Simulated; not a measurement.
# C3K2Cu2, PBE: a self-consistent calculation at fixed positions

Program: an electronic-structure code (development build), plane waves with its own PAW datasets. The cell is a crystal's, with a point defect. It was generated, and needn't be a real material.

## Input

Lengths are in Å, energies in eV and positions fractional. Keys for the starting density, mixing and convergence are left out.

```yaml
crystal:
  lattice:
    - [4.853415, -0.107793, 0.079803]
    - [-0.107793, 4.944662, 0.137626]
    - [0.123656, 0.213254, 7.704676]
  atoms:
    - { symbol: C, position: [0.143669, 0.510153, 0.492727] }
    - { symbol: C, position: [0.497621, 0.117901, 0.005858] }
    - { symbol: C, position: [0.885163, 0.481169, 0.509084] }
    - { symbol: K, position: [0.00458, 0.995916, 0.242583] }
    - { symbol: K, position: [0.998797, 0.003404, 0.755405] }
    - { symbol: Cu, position: [0.513347, 0.477122, 0.009544] }
    - { symbol: Cu, position: [0.469975, 0.479508, 0.510685] }
kpoints:
  mp_grid: { grid: [4, 4, 3], shift: [0.5, 0.5, 0.0] }
magnetization:
  spin_polarized: false
scf:
  occupations: { method: fermi_dirac, width: 0.0315 }
  lower_state_search: "off"
hamiltonian:
  pseudopotentials: { kind: paw }
  xc: pbe
basis:
  ecutwfc: 420
```

## Result

- Free energy: -17071.3699 eV per cell, -2438.7671 eV per atom (its zero depends on the PAW datasets)
- Energy extrapolated to zero smearing: -17071.3543 eV per cell
- Valence electrons: 68
- k-points at the start of the run: 24
- Spin: not polarised

Electrons near each atom are the smooth valence density's integral over a sphere (radii in Å: C 1.06, K 1.40, Cu 1.40). The spheres may overlap, only waves up to 11 Å⁻¹ are summed, and the values aren't ionic charges.

| Atom | Electrons |
|---|---|
| C 1 | 4.63 |
| C 2 | 3.38 |
| C 3 | 4.20 |
| K 4 | 7.80 |
| K 5 | 7.80 |
| Cu 6 | 18.50 |
| Cu 7 | 19.20 |

Long-wave Fourier components of the smooth valence density, as its integral over the cell times exp(-iG·r), in electrons:

| h k l | d, Å | Re | Im |
|---|---|---|---|
| 0 0 1 | 7.692 | -3.06 | 0.03 |
| 0 1 0 | 4.935 | -24.1 | -7.13 |
| 1 0 0 | 4.848 | -18.5 | -2.39 |
| 0 1 1 | 4.265 | 9.45 | -2.51 |
| 1 0 1 | 4.166 | -7.20 | 4.84 |
| 0 1 -1 | 4.051 | 8.69 | -1.96 |
| 1 0 -1 | 4.039 | -6.72 | 4.66 |
| 0 0 2 | 3.846 | 28.3 | -4.46 |
| 1 -1 0 | 3.540 | 35.9 | -4.06 |
| 1 1 0 | 3.382 | 35.6 | 7.54 |
| 1 -1 -1 | 3.235 | 2.60 | -6.66 |
| 1 -1 1 | 3.197 | 1.37 | -6.29 |
| 1 1 1 | 3.171 | 2.41 | -2.25 |
| 0 1 2 | 3.120 | -43.2 | -2.32 |

This state isn't known to be the ground state.
